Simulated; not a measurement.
# Tb2Hg2, r2SCAN: a self-consistent calculation at fixed positions

Program: an electronic-structure code (development build), plane waves with its own PAW datasets. The cell is strained, with displaced atoms. It was generated, and needn't be a real material.

## Input

Lengths are in Å, energies in eV and positions fractional. Keys for the starting density, mixing and convergence are left out.

```yaml
crystal:
  lattice:
    - [7.505867, -0.085285, -0.058796]
    - [-0.042642, 3.737098, 0.024711]
    - [-0.029398, 0.024711, 3.810583]
  atoms:
    - { symbol: Tb, position: [0.248926, 0.532831, 0.517452], spin: 6.0 }
    - { symbol: Tb, position: [0.762181, 0.477267, 0.509296], spin: -6.0 }
    - { symbol: Hg, position: [0.989574, 0.003943, 0.012803], spin: 0.0 }
    - { symbol: Hg, position: [0.496867, 0.018604, 0.962741], spin: 0.0 }
kpoints:
  mp_grid: { grid: [3, 5, 5], shift: [0.5, 0.0, 0.5] }
magnetization:
  spin_polarized: true
scf:
  occupations: { method: fermi_dirac }
hamiltonian:
  pseudopotentials: { kind: paw }
  xc: r2scan
basis:
  ecutwfc: 500
```

## Result

- Free energy: -47571.6932 eV per cell, -11892.9233 eV per atom (its zero depends on the PAW datasets)
- Energy extrapolated to zero smearing: -47571.6011 eV per cell
- Valence electrons: 78
- k-points at the start of the run: 38
- Spin: collinear
- Total spin moment of the cell: about 0.0 μB

Electrons near each atom are the smooth valence density's integral over a sphere (radii in Å: Tb 1.40, Hg 1.40). The spheres may overlap, only waves up to 11 Å⁻¹ are summed, and the values aren't ionic charges. The spin moments are the program's own, from other spheres that don't overlap.

| Atom | Electrons | Spin moment, μB |
|---|---|---|
| Tb 1 | 16.63 | 5.98 |
| Tb 2 | 16.65 | -5.97 |
| Hg 3 | 18.71 | 0.00 |
| Hg 4 | 18.68 | 0.00 |

Long-wave Fourier components of the smooth valence density, as its integral over the cell times exp(-iG·r), in electrons:

| h k l | d, Å | Re | Im |
|---|---|---|---|
| 1 0 0 | 7.504 | 1.39 | 0.80 |
| 0 0 1 | 3.810 | 2.42 | 4.53 |
| 2 0 0 | 3.752 | 2.75 | 4.37 |
| 0 1 0 | 3.736 | 3.07 | -1.25 |
| 1 0 -1 | 3.418 | -1.53 | 4.88 |
| 1 0 1 | 3.376 | 0.04 | -3.62 |
| 1 -1 0 | 3.375 | -5.29 | -0.62 |
| 1 1 0 | 3.315 | 3.32 | 1.65 |
| 2 0 -1 | 2.694 | 43.0 | 0.48 |
| 0 1 1 | 2.685 | 42.7 | -2.23 |
| 2 -1 0 | 2.678 | 42.4 | 2.73 |
| 2 0 1 | 2.653 | 42.3 | 0.41 |
| 0 1 -1 | 2.651 | 42.0 | -2.14 |
| 2 1 0 | 2.618 | 42.2 | -1.75 |

This state isn't known to be the ground state. An open f shell has many self-consistent states, and a run often ends in a higher one.
